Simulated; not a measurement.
# SbCdZn, r2SCAN: a self-consistent calculation at fixed positions

Program: an electronic-structure code (development build), plane waves with its own PAW datasets. The cell is a known structure type with other elements put in, then strained and with its atoms displaced. It was generated, and needn't be a real material.

## Input

Lengths are in Å, energies in eV and positions fractional. Keys for the starting density, mixing and convergence are left out.

```yaml
crystal:
  lattice:
    - [0.01148, 3.130466, 3.104633]
    - [3.182982, -0.033617, 3.149729]
    - [3.145052, 3.137632, 0.004314]
  atoms:
    - { symbol: Sb, position: [0.04329, 0.05437, 0.951649] }
    - { symbol: Cd, position: [0.473468, 0.529978, 0.531175] }
    - { symbol: Zn, position: [0.258586, 0.242831, 0.275329] }
kpoints:
  mp_grid: { grid: [5, 5, 5], shift: [0.0, 0.0, 0.0] }
magnetization:
  spin_polarized: false
scf:
  occupations: { method: fermi_dirac }
  lower_state_search: "off"
hamiltonian:
  pseudopotentials: { kind: paw }
  xc: r2scan
basis:
  ecutwfc: 500
```

## Result

- Free energy: -18092.2467 eV per cell, -6030.7489 eV per atom (its zero depends on the PAW datasets)
- Energy extrapolated to zero smearing: -18092.2278 eV per cell
- Valence electrons: 47
- k-points at the start of the run: 63
- Spin: not polarised

Electrons near each atom are the smooth valence density's integral over a sphere (radii in Å: Sb 1.40, Cd 1.40, Zn 1.40). The spheres may overlap, only waves up to 11 Å⁻¹ are summed, and the values aren't ionic charges.

| Atom | Electrons |
|---|---|
| Sb 1 | 13.26 |
| Cd 2 | 18.85 |
| Zn 3 | 11.56 |

Long-wave Fourier components of the smooth valence density, as its integral over the cell times exp(-iG·r), in electrons:

| h k l | d, Å | Re | Im |
|---|---|---|---|
| 0 1 0 | 3.676 | -4.72 | -9.93 |
| 1 1 1 | 3.624 | -3.37 | 9.27 |
| 0 0 1 | 3.618 | -6.45 | -3.17 |
| 1 0 0 | 3.606 | -5.46 | -14.5 |
| 0 1 1 | 3.158 | 13.5 | -4.58 |
| 1 0 1 | 3.151 | 14.7 | 1.73 |
| 1 1 0 | 3.124 | 12.7 | -5.52 |
| 1 -1 0 | 2.240 | 23.4 | 3.43 |
| 1 2 1 | 2.239 | 21.8 | -9.01 |
| 0 1 -1 | 2.233 | 22.6 | -2.46 |
| 1 1 2 | 2.221 | 22.6 | -6.45 |
| 2 1 1 | 2.204 | 22.5 | -5.60 |
| 1 0 -1 | 2.204 | 21.9 | 0.87 |
| 0 2 1 | 1.917 | -1.82 | 8.76 |

This state isn't known to be the ground state.
